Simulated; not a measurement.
# O6Co2Ir2, r2SCAN: a self-consistent calculation at fixed positions

Program: an electronic-structure code (development build), plane waves with its own PAW datasets. The cell is a known structure type with other elements put in, then strained and with its atoms displaced. It was generated, and needn't be a real material.

## Input

Lengths are in Å, energies in eV and positions fractional. Keys for the starting density, mixing and convergence are left out.

```yaml
crystal:
  lattice:
    - [2.443246, 4.348309, -0.052528]
    - [-2.452448, 4.353622, -0.060806]
    - [0.006969, -0.055082, 4.098418]
  atoms:
    - { symbol: O, position: [0.27861, 0.879584, 0.510085] }
    - { symbol: O, position: [0.875284, 0.845382, 0.479926] }
    - { symbol: O, position: [0.833776, 0.272001, 0.469883] }
    - { symbol: Co, position: [0.988859, 0.999805, 0.252624] }
    - { symbol: Co, position: [0.974904, 0.023422, 0.726783] }
    - { symbol: Ir, position: [0.326207, 0.349402, 0.544233] }
    - { symbol: Ir, position: [0.659396, 0.669838, 0.010928] }
    - { symbol: O, position: [0.699737, 0.152142, 0.01031] }
    - { symbol: O, position: [0.149682, 0.15198, 0.997505] }
    - { symbol: O, position: [0.14047, 0.683063, 0.993214] }
kpoints:
  mp_grid: { grid: [4, 4, 5], shift: [0.0, 0.5, 0.0] }
magnetization:
  spin_polarized: false
scf:
  occupations: { method: cold, width: 0.0259 }
  lower_state_search: "off"
hamiltonian:
  pseudopotentials: { kind: paw }
  xc: r2scan
basis:
  ecutwfc: 500
```

## Result

- Free energy: -37540.9104 eV per cell, -3754.0910 eV per atom (its zero depends on the PAW datasets)
- Energy extrapolated to zero smearing: -37540.9106 eV per cell
- Valence electrons: 104
- k-points at the start of the run: 40
- Spin: not polarised

Electrons near each atom are the smooth valence density's integral over a sphere (radii in Å: O 0.95, Co 1.39, Ir 1.40). The spheres may overlap, only waves up to 11 Å⁻¹ are summed, and the values aren't ionic charges.

| Atom | Electrons |
|---|---|
| O 1 | 6.08 |
| O 2 | 6.25 |
| O 3 | 6.46 |
| Co 4 | 24.41 |
| Co 5 | 23.48 |
| Ir 6 | 15.46 |
| Ir 7 | 15.45 |
| O 8 | 6.06 |
| O 9 | 5.86 |
| O 10 | 5.82 |

Long-wave Fourier components of the smooth valence density, as its integral over the cell times exp(-iG·r), in electrons:

| h k l | d, Å | Re | Im |
|---|---|---|---|
| 1 1 0 | 4.350 | 26.4 | 2.76 |
| 0 1 0 | 4.270 | 24.6 | -2.26 |
| 1 0 0 | 4.263 | 25.6 | 2.43 |
| 0 0 1 | 4.097 | -1.69 | 1.12 |
| 1 1 -1 | 3.023 | -2.44 | -10.4 |
| 0 1 -1 | 2.980 | -6.69 | 12.6 |
| 1 0 -1 | 2.969 | -7.10 | 12.8 |
| 1 1 1 | 2.944 | -6.08 | -13.1 |
| 1 0 1 | 2.939 | 0.32 | 9.21 |
| 0 1 1 | 2.933 | 0.71 | 9.11 |
| 1 2 0 | 2.497 | 32.3 | -5.06 |
| 2 1 0 | 2.493 | 31.7 | 7.02 |
| 1 -1 0 | 2.448 | 31.1 | 4.46 |
| 2 2 0 | 2.175 | 3.42 | 2.37 |

This state isn't known to be the ground state.
